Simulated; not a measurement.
# Co2Br4, a composed functional: a self-consistent calculation at fixed positions

Program: an electronic-structure code (development build), plane waves with its own PAW datasets. The cell is strained, with displaced atoms. It was generated, and needn't be a real material.

## Input

Lengths are in Å, energies in eV and positions fractional. Keys for the starting density, mixing and convergence are left out.

```yaml
crystal:
  lattice:
    - [5.98684, 3.252839, -0.045625]
    - [-1.983811, 3.232396, 0.008752]
    - [-0.044991, -0.009252, 6.267504]
  atoms:
    - { symbol: Co, position: [0.026062, 0.982169, 0.001465] }
    - { symbol: Co, position: [0.483721, 0.515716, 0.9938] }
    - { symbol: Br, position: [0.133983, 0.489207, 0.258325] }
    - { symbol: Br, position: [0.683343, 0.983714, 0.252076] }
    - { symbol: Br, position: [0.327985, 0.03025, 0.762423] }
    - { symbol: Br, position: [0.855168, 0.510235, 0.748434] }
kpoints:
  mp_grid: { grid: [3, 5, 3], shift: [0.5, 0.5, 0.5] }
magnetization:
  spin_polarized: false
scf:
  occupations: { method: cold, width: 0.0907 }
  lower_state_search: "off"
hamiltonian:
  pseudopotentials: { kind: paw }
  xc: { exchange: { pbe: 0.76, rpw86: 0.24 }, correlation: pbe }
basis:
  ecutwfc: 420
```

## Result

- Free energy: -21430.2559 eV per cell, -3571.7093 eV per atom (its zero depends on the PAW datasets)
- Energy extrapolated to zero smearing: -21430.2529 eV per cell
- Valence electrons: 62
- k-points at the start of the run: 23
- Spin: not polarised

Electrons near each atom are the smooth valence density's integral over a sphere (radii in Å: Co 1.39, Br 1.40). The spheres may overlap, only waves up to 11 Å⁻¹ are summed, and the values aren't ionic charges.

| Atom | Electrons |
|---|---|
| Co 1 | 16.12 |
| Co 2 | 15.97 |
| Br 3 | 5.99 |
| Br 4 | 5.94 |
| Br 5 | 6.01 |
| Br 6 | 5.95 |

Long-wave Fourier components of the smooth valence density, as the integral over the cell of the density times exp(-iG·r), in electrons:

| h k l | d, Å | Re | Im |
|---|---|---|---|
| 1 0 0 | 6.803 | 2.24 | -3.68 |
| 0 0 1 | 6.267 | 31.2 | 0.42 |
| 1 0 -1 | 4.641 | -1.71 | -2.94 |
| 1 0 1 | 4.579 | 0.81 | -5.32 |
| 0 1 0 | 3.787 | -0.14 | 2.57 |
| 2 0 0 | 3.402 | 20.0 | -1.35 |
| 1 -1 0 | 3.386 | 19.5 | -1.10 |
| 0 1 1 | 3.247 | 0.88 | 1.98 |
| 1 1 0 | 3.237 | 17.9 | -0.49 |
| 0 1 -1 | 3.236 | -0.07 | 3.37 |
| 0 0 2 | 3.134 | 13.4 | 1.60 |
| 2 0 -1 | 3.007 | 34.1 | -1.51 |
| 1 -1 -1 | 2.992 | 14.5 | -1.84 |
| 2 0 1 | 2.973 | 14.0 | -0.82 |

This state isn't known to be the ground state. Spin polarisation was switched off, and a magnetic state may lie much lower.
